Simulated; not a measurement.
# YRh3B, PBE: a self-consistent calculation at fixed positions

Program: an electronic-structure code (development build), plane waves with its own PAW datasets. The cell is disordered. It was generated, and needn't be a real material.

## Input

Lengths are in Å, energies in eV and positions fractional. Keys for the starting density, mixing and convergence are left out.

```yaml
crystal:
  lattice:
    - [4.270957, -0.440741, -1.189934]
    - [0.046851, 4.519719, 0.699767]
    - [-0.043093, 0.686825, 4.340005]
  atoms:
    - { symbol: "Y", position: [0.575447, 0.042505, 0.894684] }
    - { symbol: Rh, position: [0.945764, 0.881683, 0.555673] }
    - { symbol: Rh, position: [0.832281, 0.446552, 0.287281] }
    - { symbol: Rh, position: [0.394829, 0.635764, 0.496362] }
    - { symbol: B, position: [0.312654, 0.12937, 0.282491] }
kpoints:
  mp_grid: { grid: [4, 4, 5], shift: [0.0, 0.0, 0.5] }
magnetization:
  spin_polarized: false
scf:
  occupations: { method: fermi_dirac }
  lower_state_search: "off"
hamiltonian:
  pseudopotentials: { kind: paw }
  xc: pbe
basis:
  ecutwfc: 420
```

## Result

- Free energy: -23212.3204 eV per cell, -4642.4641 eV per atom (its zero depends on the PAW datasets)
- Energy extrapolated to zero smearing: -23212.2430 eV per cell
- Valence electrons: 65
- k-points at the start of the run: 42
- Spin: not polarised

Electrons near each atom are the smooth valence density's integral over a sphere (radii in Å: Y 1.40, Rh 1.40, B 1.15). The spheres may overlap, only waves up to 11 Å⁻¹ are summed, and the values aren't ionic charges.

| Atom | Electrons |
|---|---|
| Y 1 | 9.17 |
| Rh 2 | 16.49 |
| Rh 3 | 16.31 |
| Rh 4 | 16.47 |
| B 5 | 2.57 |

Long-wave Fourier components of the smooth valence density, as its integral over the cell times exp(-iG·r), in electrons:

| h k l | d, Å | Re | Im |
|---|---|---|---|
| 0 1 0 | 4.351 | -3.12 | 11.4 |
| 1 0 0 | 4.262 | 1.33 | 9.35 |
| 0 0 1 | 4.036 | -23.1 | -6.07 |
| 0 1 1 | 3.491 | 0.08 | -0.04 |
| 1 0 -1 | 3.415 | -12.0 | 7.93 |
| 1 -1 -1 | 3.137 | -5.29 | -11.8 |
| 1 -1 0 | 3.115 | -2.39 | -0.69 |
| 1 1 0 | 2.979 | 8.46 | -0.07 |
| 0 1 -1 | 2.614 | 9.83 | -26.1 |
| 1 0 1 | 2.607 | -0.41 | -0.68 |
| 1 1 1 | 2.407 | -26.6 | 0.32 |
| 1 1 -1 | 2.386 | -1.28 | -2.82 |
| 0 2 1 | 2.191 | 3.68 | -5.72 |
| 0 2 0 | 2.175 | 8.44 | 2.54 |

This state isn't known to be the ground state.
